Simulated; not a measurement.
# Ba2Zn2S2O2, PBE: a self-consistent calculation at fixed positions

Program: an electronic-structure code (development build), plane waves with its own PAW datasets. The cell is strained, with displaced atoms. It was generated, and needn't be a real material.

## Input

Lengths are in Å, energies in eV and positions fractional. Keys for the starting density, mixing and convergence are left out.

```yaml
crystal:
  lattice:
    - [3.946008, -0.100845, -0.010324]
    - [2.136596, -5.997606, 0.08447]
    - [0.015941, 0.085315, -6.110424]
  atoms:
    - { symbol: Ba, position: [0.399932, 0.22729, 0.764464] }
    - { symbol: Ba, position: [0.618169, 0.776005, 0.243568] }
    - { symbol: Zn, position: [0.081907, 0.809793, 0.734582] }
    - { symbol: Zn, position: [0.907045, 0.197377, 0.251699] }
    - { symbol: S, position: [0.660013, 0.605863, 0.722] }
    - { symbol: S, position: [0.290291, 0.396729, 0.255877] }
    - { symbol: O, position: [0.994397, 0.995972, 0.991005] }
    - { symbol: O, position: [0.961237, 0.996245, 0.501247] }
kpoints:
  mp_grid: { grid: [5, 3, 3], shift: [0.5, 0.0, 0.0] }
magnetization:
  spin_polarized: false
scf:
  occupations: { method: fermi_dirac }
  lower_state_search: "off"
hamiltonian:
  pseudopotentials: { kind: paw }
  xc: pbe
basis:
  ecutwfc: 420
```

## Result

- Free energy: -21484.6143 eV per cell, -2685.5768 eV per atom (its zero depends on the PAW datasets)
- Energy extrapolated to zero smearing: -21484.6143 eV per cell
- Valence electrons: 68
- k-points at the start of the run: 23
- Spin: not polarised

Electrons near each atom are the smooth valence density's integral over a sphere (radii in Å: Ba 1.40, Zn 1.40, S 1.32, O 0.95). The spheres may overlap, only waves up to 11 Å⁻¹ are summed, and the values aren't ionic charges.

| Atom | Electrons |
|---|---|
| Ba 1 | 7.44 |
| Ba 2 | 7.44 |
| Zn 3 | 12.18 |
| Zn 4 | 11.77 |
| S 5 | 5.52 |
| S 6 | 5.50 |
| O 7 | 5.69 |
| O 8 | 5.71 |

Long-wave Fourier components of the smooth valence density, as the integral over the cell of the density times exp(-iG·r), in electrons:

| h k l | d, Å | Re | Im |
|---|---|---|---|
| 0 0 1 | 6.108 | -1.26 | 0.25 |
| 0 1 0 | 5.939 | 13.1 | 0.17 |
| 0 1 -1 | 4.322 | 12.6 | -2.12 |
| 0 1 1 | 4.197 | -11.8 | -0.71 |
| 1 1 0 | 3.802 | 15.6 | 2.07 |
| 1 0 0 | 3.683 | 15.6 | 1.92 |
| 1 1 -1 | 3.232 | 9.35 | -2.26 |
| 1 1 1 | 3.223 | -11.0 | 0.53 |
| 1 0 1 | 3.175 | 7.67 | -1.59 |
| 1 0 -1 | 3.133 | -9.14 | -0.53 |
| 0 0 2 | 3.054 | -19.9 | -1.40 |
| 0 2 0 | 2.970 | -8.80 | 1.12 |
| 1 2 0 | 2.871 | 10.9 | 2.00 |
| 0 1 -2 | 2.749 | 2.73 | 0.08 |

This state isn't known to be the ground state.
